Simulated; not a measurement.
# Co5Ta2, r2SCAN: a self-consistent calculation at fixed positions

Program: an electronic-structure code (development build), plane waves with its own PAW datasets. The system is an isolated atom, molecule or cluster in a periodic box.

## Input

Lengths are in Å, energies in eV and positions fractional. Keys for the starting density, mixing and convergence are left out.

```yaml
crystal:
  lattice:
    - [15.87744, 0.0, 0.0]
    - [0.0, 15.646058, 0.0]
    - [0.0, 0.0, 15.582314]
  atoms:
    - { symbol: Co, position: [0.500361817, 0.46376968, 0.471093905], spin: 3 }
    - { symbol: Co, position: [0.575857353, 0.465233557, 0.604602021], spin: 3 }
    - { symbol: Co, position: [0.626837843, 0.378680661, 0.488684917], spin: 3 }
    - { symbol: Co, position: [0.373162157, 0.546270645, 0.454286044], spin: 3 }
    - { symbol: Co, position: [0.499990558, 0.587190842, 0.380229771], spin: 3 }
    - { symbol: Ta, position: [0.501003617, 0.621319339, 0.558527061] }
    - { symbol: Ta, position: [0.399479837, 0.476443437, 0.619770229] }
kpoints:
  mp_grid: { grid: [1, 1, 1], shift: [0.0, 0.0, 0.0] }
magnetization:
  spin_polarized: true
scf:
  occupations: { method: gaussian, width: 0.0183 }
hamiltonian:
  pseudopotentials: { kind: paw }
  xc: r2scan
basis:
  ecutwfc: 500
```

## Result

- Free energy: -45524.4393 eV per cell, -6503.4913 eV per atom (its zero depends on the PAW datasets)
- Energy extrapolated to zero smearing: -45524.4393 eV per cell
- Valence electrons: 111
- k-points at the start of the run: 1
- Spin: collinear
- Total spin moment of the cell: about 11.0 μB

Electrons near each atom are the smooth valence density's integral over a sphere (radii in Å: Co 1.39, Ta 1.40). The spheres may overlap, only waves up to 11 Å⁻¹ are summed, and the values aren't ionic charges. The spin moments are the program's own, from other spheres that don't overlap.

| Atom | Electrons | Spin moment, μB |
|---|---|---|
| Co 1 | 16.42 | 2.12 |
| Co 2 | 16.18 | 2.10 |
| Co 3 | 16.02 | 2.19 |
| Co 4 | 16.15 | 2.14 |
| Co 5 | 16.11 | 2.11 |
| Ta 6 | 10.84 | 1.09 |
| Ta 7 | 10.86 | -1.37 |

Long-wave Fourier components of the smooth valence density, as its integral over the cell times exp(-iG·r), in electrons:

| h k l | d, Å | Re | Im |
|---|---|---|---|
| 1 0 0 | 15.877 | -94.8 | 0.42 |
| 0 1 0 | 15.646 | -96.8 | 1.38 |
| 0 0 1 | 15.582 | -95.9 | 2.92 |
| 1 1 0 | 11.144 | 94.9 | -1.62 |
| 1 -1 0 | 11.144 | 70.7 | 6.26 |
| 1 0 1 | 11.121 | 79.1 | -3.01 |
| 1 0 -1 | 11.121 | 83.7 | 0.44 |
| 0 1 1 | 11.041 | 89.3 | -2.84 |
| 0 1 -1 | 11.041 | 77.3 | 3.88 |
| 1 1 1 | 9.065 | -85.6 | 1.42 |
| 1 1 -1 | 9.065 | -79.6 | -0.49 |
| 1 -1 1 | 9.065 | -51.3 | -0.08 |
| 1 -1 -1 | 9.065 | -66.9 | -6.71 |
| 2 0 0 | 7.939 | 56.2 | -2.31 |

This state isn't known to be the ground state.
